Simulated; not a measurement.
# Cs2O4H6, r2SCAN: a self-consistent calculation at fixed positions

Program: an electronic-structure code (development build), plane waves with its own PAW datasets. The cell is strained, with displaced atoms. It was generated, and needn't be a real material.

## Input

Lengths are in Å, energies in eV and positions fractional. Keys for the starting density, mixing and convergence are left out.

```yaml
crystal:
  lattice:
    - [-0.007694, 4.403811, -0.025351]
    - [4.383016, -0.007694, -0.002507]
    - [2.192087, 2.242805, -7.790922]
  atoms:
    - { symbol: Cs, position: [0.901497, 0.137913, 0.725811] }
    - { symbol: Cs, position: [0.102446, 0.862026, 0.262377] }
    - { symbol: O, position: [0.740726, 0.452731, 0.094659] }
    - { symbol: O, position: [0.481692, 0.70067, 0.594975] }
    - { symbol: O, position: [0.308218, 0.540165, 0.921827] }
    - { symbol: O, position: [0.551688, 0.30777, 0.401764] }
    - { symbol: H, position: [0.610809, 0.363196, 0.250232] }
    - { symbol: H, position: [0.383111, 0.637438, 0.754614] }
    - { symbol: H, position: [0.490766, 0.48947, 0.015184] }
    - { symbol: H, position: [0.513103, 0.005446, 0.490685] }
    - { symbol: H, position: [0.040443, 0.500368, 0.987326] }
    - { symbol: H, position: [0.494824, 0.495007, 0.504156] }
kpoints:
  mp_grid: { grid: [4, 4, 3], shift: [0.0, 0.0, 0.5] }
magnetization:
  spin_polarized: false
scf:
  occupations: { method: methfessel_paxton, width: 0.0255 }
  lower_state_search: "off"
hamiltonian:
  pseudopotentials: { kind: paw }
  xc: r2scan
basis:
  ecutwfc: 500
```

## Result

- Free energy: -13744.6142 eV per cell, -1145.3845 eV per atom (its zero depends on the PAW datasets)
- Energy extrapolated to zero smearing: -13744.6142 eV per cell
- Valence electrons: 48
- k-points at the start of the run: 26
- Spin: not polarised

Electrons near each atom are the smooth valence density's integral over a sphere (radii in Å: Cs 1.40, O 0.95, H 0.66). The spheres may overlap, only waves up to 11 Å⁻¹ are summed, and the values aren't ionic charges.

| Atom | Electrons |
|---|---|
| Cs 1 | 6.69 |
| Cs 2 | 6.69 |
| O 3 | 5.74 |
| O 4 | 5.75 |
| O 5 | 5.82 |
| O 6 | 5.79 |
| H 7 | 0.83 |
| H 8 | 0.71 |
| H 9 | 0.64 |
| H 10 | 0.62 |
| H 11 | 0.78 |
| H 12 | 0.65 |

Long-wave Fourier components of the smooth valence density, as its integral over the cell times exp(-iG·r), in electrons:

| h k l | d, Å | Re | Im |
|---|---|---|---|
| 0 0 1 | 7.777 | -1.22 | -0.78 |
| 1 0 1 | 4.250 | 8.70 | -1.87 |
| 1 0 0 | 4.224 | -6.94 | 1.22 |
| 0 1 1 | 4.220 | -8.75 | 0.59 |
| 0 1 0 | 4.217 | -9.61 | -0.23 |
| 0 0 2 | 3.888 | 1.03 | -1.10 |
| 1 0 2 | 3.376 | -3.02 | -1.72 |
| 0 1 2 | 3.349 | -5.39 | 0.10 |
| 0 1 -1 | 3.345 | -5.06 | -0.52 |
| 1 0 -1 | 3.337 | 3.73 | -0.50 |
| 1 -1 0 | 3.112 | 0.98 | 0.11 |
| 1 1 1 | 3.101 | 0.89 | 0.08 |
| 1 -1 1 | 2.897 | -17.3 | 1.47 |
| 1 1 2 | 2.889 | -16.7 | 1.47 |

This state isn't known to be the ground state.
